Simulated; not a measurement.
# Ir4Mo4Tb3H6, PBE: a self-consistent calculation at fixed positions

Program: an electronic-structure code (development build), plane waves with its own PAW datasets. The cell is a stack of two films. It was generated, and needn't be a real material.

## Input

Lengths are in Å, energies in eV and positions fractional. Keys for the starting density, mixing and convergence are left out.

```yaml
crystal:
  lattice:
    - [4.415689, -0.054097, -0.004344]
    - [0.041058, -3.20218, -0.002027]
    - [-0.017664, 0.010859, 17.073932]
  atoms:
    - { symbol: Ir, position: [0.662545, 0.444626, 0.061566] }
    - { symbol: Ir, position: [0.64849, 0.463469, 0.307726] }
    - { symbol: Ir, position: [0.320132, 0.438067, 0.18818] }
    - { symbol: Ir, position: [0.312621, 0.456831, 0.425641] }
    - { symbol: Mo, position: [0.176384, 0.960888, 0.068386] }
    - { symbol: Mo, position: [0.140546, 0.909248, 0.304425] }
    - { symbol: Mo, position: [0.834588, 0.93578, 0.177929] }
    - { symbol: Mo, position: [0.818798, 0.950223, 0.430301] }
    - { symbol: Tb, position: [0.026797, 0.443504, 0.565412] }
    - { symbol: Tb, position: [0.534958, 0.984503, 0.713268] }
    - { symbol: Tb, position: [0.006974, 0.449093, 0.869442] }
    - { symbol: H, position: [0.035838, 0.946311, 0.64274] }
    - { symbol: H, position: [0.537704, 0.455191, 0.79003] }
    - { symbol: H, position: [0.044397, 0.938692, 0.941214] }
    - { symbol: H, position: [0.528161, 0.413629, 0.643873] }
    - { symbol: H, position: [0.011514, 0.959536, 0.794101] }
    - { symbol: H, position: [0.533362, 0.430748, 0.945956] }
kpoints:
  mp_grid: { grid: [4, 6, 1], shift: [0.5, 0.0, 0.0] }
magnetization:
  spin_polarized: false
scf:
  occupations: { method: fermi_dirac }
  lower_state_search: "off"
hamiltonian:
  pseudopotentials: { kind: paw }
  xc: pbe
basis:
  ecutwfc: 420
```

## Result

- Free energy: -97475.9539 eV per cell, -5733.8796 eV per atom (its zero depends on the PAW datasets)
- Energy extrapolated to zero smearing: -97474.7262 eV per cell
- Valence electrons: 187
- k-points at the start of the run: 12
- Spin: not polarised

Electrons near each atom are the smooth valence density's integral over a sphere (radii in Å: Ir 1.40, Mo 1.40, Tb 1.40, H 0.66). The spheres may overlap, only waves up to 11 Å⁻¹ are summed, and the values aren't ionic charges.

| Atom | Electrons |
|---|---|
| Ir 1 | 16.06 |
| Ir 2 | 16.33 |
| Ir 3 | 16.39 |
| Ir 4 | 16.19 |
| Mo 5 | 12.81 |
| Mo 6 | 13.06 |
| Mo 7 | 13.09 |
| Mo 8 | 12.80 |
| Tb 9 | 17.10 |
| Tb 10 | 17.05 |
| Tb 11 | 16.98 |
| H 12 | 0.70 |
| H 13 | 0.70 |
| H 14 | 0.70 |
| H 15 | 0.74 |
| H 16 | 0.71 |
| H 17 | 0.59 |

Long-wave Fourier components of the smooth valence density, as its integral over the cell times exp(-iG·r), in electrons:

| h k l | d, Å | Re | Im |
|---|---|---|---|
| 0 0 1 | 17.074 | -5.09 | -38.3 |
| 0 0 2 | 8.537 | -9.29 | -3.62 |
| 0 0 3 | 5.691 | -4.65 | -15.1 |
| 1 0 0 | 4.415 | 10.6 | -0.99 |
| 1 0 -1 | 4.276 | 2.63 | -1.35 |
| 1 0 1 | 4.272 | -4.23 | 8.62 |
| 0 0 4 | 4.269 | -12.5 | -4.47 |
| 1 0 -2 | 3.925 | 19.5 | -11.8 |
| 1 0 2 | 3.918 | 20.1 | 6.81 |
| 1 0 -3 | 3.492 | -30.4 | -22.7 |
| 1 0 3 | 3.485 | -19.9 | 39.5 |
| 0 0 5 | 3.415 | -9.95 | -12.8 |
| 0 1 0 | 3.201 | -20.6 | -7.65 |
| 0 1 -1 | 3.147 | -3.03 | -6.66 |

This state isn't known to be the ground state.
